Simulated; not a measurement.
# Na2Fe2F6, r2SCAN: a self-consistent calculation at fixed positions

Program: an electronic-structure code (development build), plane waves with its own PAW datasets. The cell is strained, with displaced atoms. It was generated, and needn't be a real material.

## Input

Lengths are in Å, energies in eV and positions fractional. Keys for the starting density, mixing and convergence are left out.

```yaml
crystal:
  lattice:
    - [3.131283, 0.010979, -0.026052]
    - [1.547782, -4.966059, -0.000636]
    - [0.061928, 0.018105, -7.252175]
  atoms:
    - { symbol: Na, position: [0.7566, 0.521074, 0.775114] }
    - { symbol: Na, position: [0.246294, 0.487808, 0.240532] }
    - { symbol: Fe, position: [0.989453, 0.96868, 0.995776] }
    - { symbol: Fe, position: [0.939599, 0.004438, 0.506358] }
    - { symbol: F, position: [0.054588, 0.858383, 0.747877] }
    - { symbol: F, position: [0.913405, 0.172347, 0.245213] }
    - { symbol: F, position: [0.663858, 0.755027, 0.070949] }
    - { symbol: F, position: [0.420624, 0.261129, 0.558942] }
    - { symbol: F, position: [0.338855, 0.239021, 0.956454] }
    - { symbol: F, position: [0.597238, 0.713819, 0.431688] }
kpoints:
  mp_grid: { grid: [6, 4, 3], shift: [0.5, 0.5, 0.5] }
magnetization:
  spin_polarized: false
scf:
  occupations: { method: fermi_dirac }
  lower_state_search: "off"
hamiltonian:
  pseudopotentials: { kind: paw }
  xc: r2scan
basis:
  ecutwfc: 500
```

## Result

- Free energy: -16811.6027 eV per cell, -1681.1603 eV per atom (its zero depends on the PAW datasets)
- Energy extrapolated to zero smearing: -16811.6011 eV per cell
- Valence electrons: 92
- k-points at the start of the run: 36
- Spin: not polarised

Electrons near each atom are the smooth valence density's integral over a sphere (radii in Å: Na 1.40, Fe 1.40, F 0.96). The spheres may overlap, only waves up to 11 Å⁻¹ are summed, and the values aren't ionic charges.

| Atom | Electrons |
|---|---|
| Na 1 | 8.33 |
| Na 2 | 8.45 |
| Fe 3 | 16.19 |
| Fe 4 | 15.86 |
| F 5 | 6.82 |
| F 6 | 6.75 |
| F 7 | 6.80 |
| F 8 | 6.77 |
| F 9 | 6.74 |
| F 10 | 6.71 |

Long-wave Fourier components of the smooth valence density, as its integral over the cell times exp(-iG·r), in electrons:

| h k l | d, Å | Re | Im |
|---|---|---|---|
| 0 0 1 | 7.251 | 2.04 | -0.64 |
| 0 1 0 | 4.971 | 17.6 | 1.87 |
| 0 1 -1 | 4.110 | 3.30 | 0.20 |
| 0 1 1 | 4.091 | -2.30 | 5.11 |
| 0 0 2 | 3.626 | 16.1 | -0.50 |
| 1 0 0 | 2.992 | 17.0 | 6.54 |
| 1 1 0 | 2.980 | 15.1 | 6.80 |
| 0 1 -2 | 2.936 | 29.6 | 2.81 |
| 0 1 2 | 2.923 | 26.9 | -2.00 |
| 1 0 1 | 2.783 | 0.91 | -1.43 |
| 1 1 1 | 2.771 | -3.19 | -0.64 |
| 1 0 -1 | 2.749 | 7.22 | -4.98 |
| 1 1 -1 | 2.743 | -6.08 | -2.56 |
| 0 2 0 | 2.486 | 8.70 | 1.57 |

This state isn't known to be the ground state.
